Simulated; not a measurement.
# Se2Ni3, PBE: a self-consistent calculation at fixed positions

Program: an electronic-structure code (development build), plane waves with its own PAW datasets. The cell is strained, with displaced atoms. It was generated, and needn't be a real material.

## Input

Lengths are in Å, energies in eV and positions fractional. Keys for the starting density, mixing and convergence are left out.

```yaml
crystal:
  lattice:
    - [4.326259, 0.013763, 0.063865]
    - [-0.035317, 4.397061, -0.021099]
    - [0.01462, -0.070987, 4.267109]
  atoms:
    - { symbol: Se, position: [0.27156, 0.24504, 0.237668] }
    - { symbol: Se, position: [0.732208, 0.751106, 0.739633] }
    - { symbol: Ni, position: [0.516909, 0.256781, 0.74525] }
    - { symbol: Ni, position: [0.756673, 0.491796, 0.230353] }
    - { symbol: Ni, position: [0.261899, 0.771959, 0.511479] }
kpoints:
  mp_grid: { grid: [4, 4, 4], shift: [0.5, 0.5, 0.0] }
magnetization:
  spin_polarized: true
  magnetic_field: 263.02
scf:
  occupations: { method: fermi_dirac }
hamiltonian:
  pseudopotentials: { kind: paw }
  xc: pbe
basis:
  ecutwfc: 420
```

## Result

- Free energy: -28458.4092 eV per cell, -5691.6818 eV per atom (its zero depends on the PAW datasets)
- Energy extrapolated to zero smearing: -28458.3645 eV per cell
- Valence electrons: 86
- k-points at the start of the run: 32
- Spin: collinear
- Total spin moment of the cell: about 0.1 μB

Electrons near each atom are the smooth valence density's integral over a sphere (radii in Å: Se 1.40, Ni 1.38). The spheres may overlap, only waves up to 11 Å⁻¹ are summed, and the values aren't ionic charges. The spin moments are the program's own, from other spheres that don't overlap.

| Atom | Electrons | Spin moment, μB |
|---|---|---|
| Se 1 | 15.24 | 0.00 |
| Se 2 | 15.32 | 0.00 |
| Ni 3 | 17.85 | 0.01 |
| Ni 4 | 17.75 | 0.02 |
| Ni 5 | 17.71 | 0.02 |

Long-wave Fourier components of the smooth valence density, as its integral over the cell times exp(-iG·r), in electrons:

| h k l | d, Å | Re | Im |
|---|---|---|---|
| 0 1 0 | 4.396 | -13.6 | -0.94 |
| 1 0 0 | 4.326 | -19.2 | 1.72 |
| 0 0 1 | 4.266 | -13.8 | 1.24 |
| 0 1 -1 | 3.095 | 6.35 | -27.8 |
| 1 -1 0 | 3.091 | 5.90 | -28.9 |
| 1 1 0 | 3.076 | -6.23 | -3.09 |
| 1 0 1 | 3.065 | -7.07 | -0.27 |
| 0 1 1 | 3.029 | -13.3 | -1.90 |
| 1 0 -1 | 3.010 | 9.87 | 27.5 |
| 1 -1 1 | 2.537 | 9.81 | -1.04 |
| 1 1 -1 | 2.498 | 10.1 | -1.66 |
| 1 1 1 | 2.493 | -34.3 | 3.44 |
| 1 -1 -1 | 2.470 | 14.6 | -0.12 |
| 0 2 0 | 2.198 | -27.9 | 4.82 |

This state isn't known to be the ground state.
